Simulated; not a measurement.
# Ag8Te4, PBE: a self-consistent calculation at fixed positions

Program: an electronic-structure code (development build), plane waves with its own PAW datasets. The cell is strained, with displaced atoms. It was generated, and needn't be a real material.

## Input

Lengths are in Å, energies in eV and positions fractional. Keys for the starting density, mixing and convergence are left out.

```yaml
crystal:
  lattice:
    - [8.003363, -0.002606, -0.000753]
    - [-0.001443, 4.433813, -0.0044]
    - [3.132229, -0.008373, 7.380251]
  atoms:
    - { symbol: Ag, position: [0.625868, 0.169558, 0.409021] }
    - { symbol: Ag, position: [0.855524, 0.62732, 0.153562] }
    - { symbol: Ag, position: [0.34049, 0.800702, 0.665381] }
    - { symbol: Ag, position: [0.132081, 0.381561, 0.874185] }
    - { symbol: Ag, position: [0.356933, 0.878219, 0.983625] }
    - { symbol: Ag, position: [0.135939, 0.332058, 0.527668] }
    - { symbol: Ag, position: [0.662142, 0.119468, 0.021898] }
    - { symbol: Ag, position: [0.85208, 0.721125, 0.461254] }
    - { symbol: Te, position: [0.015608, 0.200527, 0.245976] }
    - { symbol: Te, position: [0.463316, 0.628278, 0.258688] }
    - { symbol: Te, position: [0.955837, 0.902208, 0.762897] }
    - { symbol: Te, position: [0.518917, 0.372757, 0.786136] }
kpoints:
  mp_grid: { grid: [3, 4, 3], shift: [0.5, 0.5, 0.0] }
magnetization:
  spin_polarized: false
scf:
  occupations: { method: fermi_dirac }
  lower_state_search: "off"
hamiltonian:
  pseudopotentials: { kind: paw }
  xc: pbe
basis:
  ecutwfc: 420
```

## Result

- Free energy: -88643.3085 eV per cell, -7386.9424 eV per atom (its zero depends on the PAW datasets)
- Energy extrapolated to zero smearing: -88643.2999 eV per cell
- Valence electrons: 216
- k-points at the start of the run: 18
- Spin: not polarised

Electrons near each atom are the smooth valence density's integral over a sphere (radii in Å: Ag 1.40, Te 1.40). The spheres may overlap, only waves up to 11 Å⁻¹ are summed, and the values aren't ionic charges.

| Atom | Electrons |
|---|---|
| Ag 1 | 18.04 |
| Ag 2 | 18.25 |
| Ag 3 | 18.13 |
| Ag 4 | 18.16 |
| Ag 5 | 18.15 |
| Ag 6 | 18.06 |
| Ag 7 | 18.12 |
| Ag 8 | 18.13 |
| Te 9 | 14.23 |
| Te 10 | 14.10 |
| Te 11 | 14.18 |
| Te 12 | 14.17 |

Long-wave Fourier components of the smooth valence density, as the integral over the cell of the density times exp(-iG·r), in electrons:

| h k l | d, Å | Re | Im |
|---|---|---|---|
| 0 0 1 | 7.380 | 3.18 | 1.51 |
| 1 0 0 | 7.368 | 2.61 | 1.56 |
| 1 0 1 | 6.679 | 25.8 | -5.56 |
| 0 1 0 | 4.434 | -1.02 | -0.82 |
| 1 0 -1 | 4.422 | -46.1 | -0.14 |
| 1 0 2 | 3.980 | -7.33 | 1.64 |
| 2 0 1 | 3.974 | 4.37 | 1.97 |
| 0 1 -1 | 3.804 | 9.70 | -6.17 |
| 1 1 0 | 3.799 | -11.3 | 4.41 |
| 1 -1 0 | 3.799 | -12.3 | 12.1 |
| 0 1 1 | 3.797 | 7.36 | 5.17 |
| 1 -1 1 | 3.697 | -19.6 | -0.63 |
| 1 1 1 | 3.691 | -5.34 | 4.00 |
| 0 0 2 | 3.690 | 5.11 | 9.58 |

This state isn't known to be the ground state.
